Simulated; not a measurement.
# Ti2Ge2Nd2, PBE +U: a self-consistent calculation at fixed positions

Program: an electronic-structure code (development build), plane waves with its own PAW datasets. The cell is strained, with displaced atoms. It was generated, and needn't be a real material.

## Input

Lengths are in Å, energies in eV and positions fractional. Keys for the starting density, mixing and convergence are left out.

```yaml
crystal:
  lattice:
    - [4.109731, -0.030081, 0.034634]
    - [-0.030081, 4.032203, 0.031464]
    - [0.066033, 0.059988, 7.864662]
  atoms:
    - { symbol: Ti, position: [0.757877, 0.215546, 0.006219], spin: 1.0 }
    - { symbol: Ti, position: [0.248184, 0.744209, 0.999406], spin: 1.0 }
    - { symbol: Ge, position: [0.241834, 0.185213, 0.218545] }
    - { symbol: Ge, position: [0.749672, 0.723174, 0.754815] }
    - { symbol: Nd, position: [0.234385, 0.251555, 0.650335], spin: 3.0 }
    - { symbol: Nd, position: [0.778561, 0.70843, 0.3962], spin: 3.0 }
kpoints:
  mp_grid: { grid: [5, 5, 3], shift: [0.5, 0.5, 0.5] }
magnetization:
  spin_polarized: true
scf:
  occupations: { method: fermi_dirac }
hamiltonian:
  pseudopotentials: { kind: paw }
  xc: pbe
  hubbard:
    projectors: all-electron-ortho-atomic
    sites:
      - { species: Nd, l: f, u_eff: 5.08 }
      - { species: Ti, l: d, u_eff: 5.29 }
basis:
  ecutwfc: 420
```

## Result

- Free energy: -28244.7898 eV per cell, -4707.4650 eV per atom (its zero depends on the PAW datasets)
- Energy extrapolated to zero smearing: -28244.7549 eV per cell
- Valence electrons: 80
- k-points at the start of the run: 38
- Spin: collinear
- Total spin moment of the cell: about 11.7 μB

Electrons near each atom are the smooth valence density's integral over a sphere (radii in Å: Ti 1.40, Ge 1.40, Nd 1.40). The spheres may overlap, only waves up to 11 Å⁻¹ are summed, and the values aren't ionic charges. The spin moments are the program's own, from other spheres that don't overlap.

| Atom | Electrons | Spin moment, μB |
|---|---|---|
| Ti 1 | 10.86 | 1.56 |
| Ti 2 | 10.91 | 1.56 |
| Ge 3 | 13.20 | -0.11 |
| Ge 4 | 13.25 | -0.11 |
| Nd 5 | 11.60 | 3.25 |
| Nd 6 | 11.55 | 3.20 |

Long-wave Fourier components of the smooth valence density, as its integral over the cell times exp(-iG·r), in electrons:

| h k l | d, Å | Re | Im |
|---|---|---|---|
| 0 0 1 | 7.863 | 7.96 | 2.39 |
| 1 0 0 | 4.109 | 3.60 | -0.12 |
| 0 1 0 | 4.032 | 1.81 | 0.70 |
| 0 0 2 | 3.932 | -4.57 | -4.20 |
| 1 0 1 | 3.667 | -10.7 | -4.29 |
| 1 0 -1 | 3.617 | 8.75 | -2.62 |
| 0 1 1 | 3.610 | -5.52 | -7.76 |
| 0 1 -1 | 3.565 | 13.4 | 2.02 |
| 1 -1 0 | 2.900 | 16.1 | -4.84 |
| 1 0 2 | 2.865 | -15.1 | 2.97 |
| 1 1 0 | 2.856 | -15.9 | -5.33 |
| 0 1 2 | 2.837 | -16.8 | -0.78 |
| 1 0 -2 | 2.817 | 15.0 | 2.40 |
| 0 1 -2 | 2.793 | 14.5 | 5.35 |

This state isn't known to be the ground state. An open f shell has many self-consistent states, and a run often ends in a higher one.
